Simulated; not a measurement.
# Al4C3, PBE: a self-consistent calculation at fixed positions

Program: an electronic-structure code (development build), plane waves with its own PAW datasets. The cell is strained, with displaced atoms. It was generated, and needn't be a real material.

## Input

Lengths are in Å, energies in eV and positions fractional. Keys for the starting density, mixing and convergence are left out.

```yaml
crystal:
  lattice:
    - [3.291733, -0.018502, -0.03389]
    - [-1.661889, 2.895731, -0.032601]
    - [-1.735975, 0.828312, 8.449866]
  atoms:
    - { symbol: Al, position: [0.150934, 0.906787, 0.382265] }
    - { symbol: Al, position: [0.812463, 0.097157, 0.601551] }
    - { symbol: C, position: [0.257843, 0.778806, 0.65541] }
    - { symbol: C, position: [0.777913, 0.245629, 0.35513] }
    - { symbol: Al, position: [0.339374, 0.687807, 0.885366] }
    - { symbol: Al, position: [0.709012, 0.317081, 0.110595] }
    - { symbol: C, position: [0.939678, 0.969709, 0.995896] }
kpoints:
  mp_grid: { grid: [6, 6, 2], shift: [0.0, 0.0, 0.0] }
magnetization:
  spin_polarized: false
scf:
  occupations: { method: fermi_dirac }
  lower_state_search: "off"
hamiltonian:
  pseudopotentials: { kind: paw }
  xc: pbe
basis:
  ecutwfc: 420
```

## Result

- Free energy: -2901.7058 eV per cell, -414.5294 eV per atom (its zero depends on the PAW datasets)
- Energy extrapolated to zero smearing: -2901.6997 eV per cell
- Valence electrons: 24
- k-points at the start of the run: 40
- Spin: not polarised

Electrons near each atom are the smooth valence density's integral over a sphere (radii in Å: Al 1.40, C 1.06). The spheres may overlap, only waves up to 11 Å⁻¹ are summed, and the values aren't ionic charges.

| Atom | Electrons |
|---|---|
| Al 1 | 3.17 |
| Al 2 | 3.27 |
| C 3 | 4.12 |
| C 4 | 4.14 |
| Al 5 | 2.90 |
| Al 6 | 2.60 |
| C 7 | 3.98 |

Long-wave Fourier components of the smooth valence density, as its integral over the cell times exp(-iG·r), in electrons:

| h k l | d, Å | Re | Im |
|---|---|---|---|
| 0 0 1 | 8.444 | -0.84 | 0.14 |
| 0 0 2 | 4.222 | 1.95 | 0.33 |
| 0 1 0 | 2.878 | 3.32 | 0.46 |
| 1 -1 -1 | 2.855 | 5.13 | 0.47 |
| 1 0 0 | 2.816 | 2.44 | 0.99 |
| 0 0 3 | 2.815 | 7.02 | -0.26 |
| 1 -1 0 | 2.801 | -2.97 | 0.70 |
| 1 0 -1 | 2.796 | -2.29 | 1.34 |
| 0 1 1 | 2.792 | -2.64 | 0.99 |
| 0 1 -1 | 2.660 | 5.09 | 0.26 |
| 1 -1 -2 | 2.618 | 3.94 | 0.32 |
| 1 0 1 | 2.562 | 4.84 | 0.30 |
| 1 0 -2 | 2.518 | 5.12 | 0.54 |
| 1 -1 1 | 2.498 | 4.31 | 0.24 |

This state isn't known to be the ground state.
